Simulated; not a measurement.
# Co6Yb2B4, a composed functional: a self-consistent calculation at fixed positions

Program: an electronic-structure code (development build), plane waves with its own PAW datasets. The cell is strained, with displaced atoms. It was generated, and needn't be a real material.

## Input

Lengths are in Å, energies in eV and positions fractional. Keys for the starting density, mixing and convergence are left out.

```yaml
crystal:
  lattice:
    - [4.997542, -0.096623, 0.01213]
    - [-2.582448, 4.429458, -0.091292]
    - [0.014697, -0.119239, 6.206274]
  atoms:
    - { symbol: Co, position: [0.508504, 0.999017, 0.241147] }
    - { symbol: Co, position: [0.499032, 0.001068, 0.742131] }
    - { symbol: Co, position: [0.522666, 0.505716, 0.258354] }
    - { symbol: Co, position: [0.509516, 0.514729, 0.752303] }
    - { symbol: Co, position: [0.00274, 0.499887, 0.254984] }
    - { symbol: Co, position: [0.995358, 0.504333, 0.746379] }
    - { symbol: Yb, position: [0.006756, 0.002274, 0.99648] }
    - { symbol: Yb, position: [0.991027, 0.988475, 0.494102] }
    - { symbol: B, position: [0.324169, 0.640706, 0.002416] }
    - { symbol: B, position: [0.342566, 0.662171, 0.501799] }
    - { symbol: B, position: [0.65035, 0.331867, 0.001339] }
    - { symbol: B, position: [0.670338, 0.327026, 0.501054] }
kpoints:
  mp_grid: { grid: [4, 4, 3], shift: [0.5, 0.0, 0.0] }
magnetization:
  spin_polarized: false
scf:
  occupations: { method: fermi_dirac }
  lower_state_search: "off"
hamiltonian:
  pseudopotentials: { kind: paw }
  xc: { exchange: { slater: 0.4, rpbe: 0.6 }, correlation: pbe }
basis:
  ecutwfc: 420
```

## Result

- Free energy: -58519.5259 eV per cell, -4876.6272 eV per atom (its zero depends on the PAW datasets)
- Energy extrapolated to zero smearing: -58519.2339 eV per cell
- Valence electrons: 162
- k-points at the start of the run: 24
- Spin: not polarised

Electrons near each atom are the smooth valence density's integral over a sphere (radii in Å: Co 1.39, Yb 1.40, B 1.15). The spheres may overlap, only waves up to 11 Å⁻¹ are summed, and the values aren't ionic charges.

| Atom | Electrons |
|---|---|
| Co 1 | 17.19 |
| Co 2 | 17.20 |
| Co 3 | 17.29 |
| Co 4 | 17.26 |
| Co 5 | 17.26 |
| Co 6 | 17.26 |
| Yb 7 | 22.15 |
| Yb 8 | 22.17 |
| B 9 | 2.85 |
| B 10 | 2.90 |
| B 11 | 2.88 |
| B 12 | 2.93 |

Long-wave Fourier components of the smooth valence density, as its integral over the cell times exp(-iG·r), in electrons:

| h k l | d, Å | Re | Im |
|---|---|---|---|
| 0 0 1 | 6.203 | -1.35 | -0.31 |
| 1 -1 0 | 4.411 | 6.26 | -1.66 |
| 0 1 0 | 4.376 | 5.66 | 3.12 |
| 1 0 0 | 4.268 | 5.84 | 3.98 |
| 0 1 -1 | 3.643 | 2.10 | -1.48 |
| 1 -1 1 | 3.634 | 0.53 | -0.39 |
| 1 -1 -1 | 3.557 | 0.32 | 0.00 |
| 1 0 -1 | 3.542 | -1.65 | -1.62 |
| 0 1 1 | 3.513 | 0.24 | -1.89 |
| 1 0 1 | 3.491 | 1.04 | -2.45 |
| 0 0 2 | 3.101 | -37.5 | 1.09 |
| 0 1 -2 | 2.578 | 50.6 | 1.33 |
| 1 -1 2 | 2.565 | 50.8 | 5.75 |
| 1 -2 0 | 2.562 | 10.2 | -1.28 |

This state isn't known to be the ground state.
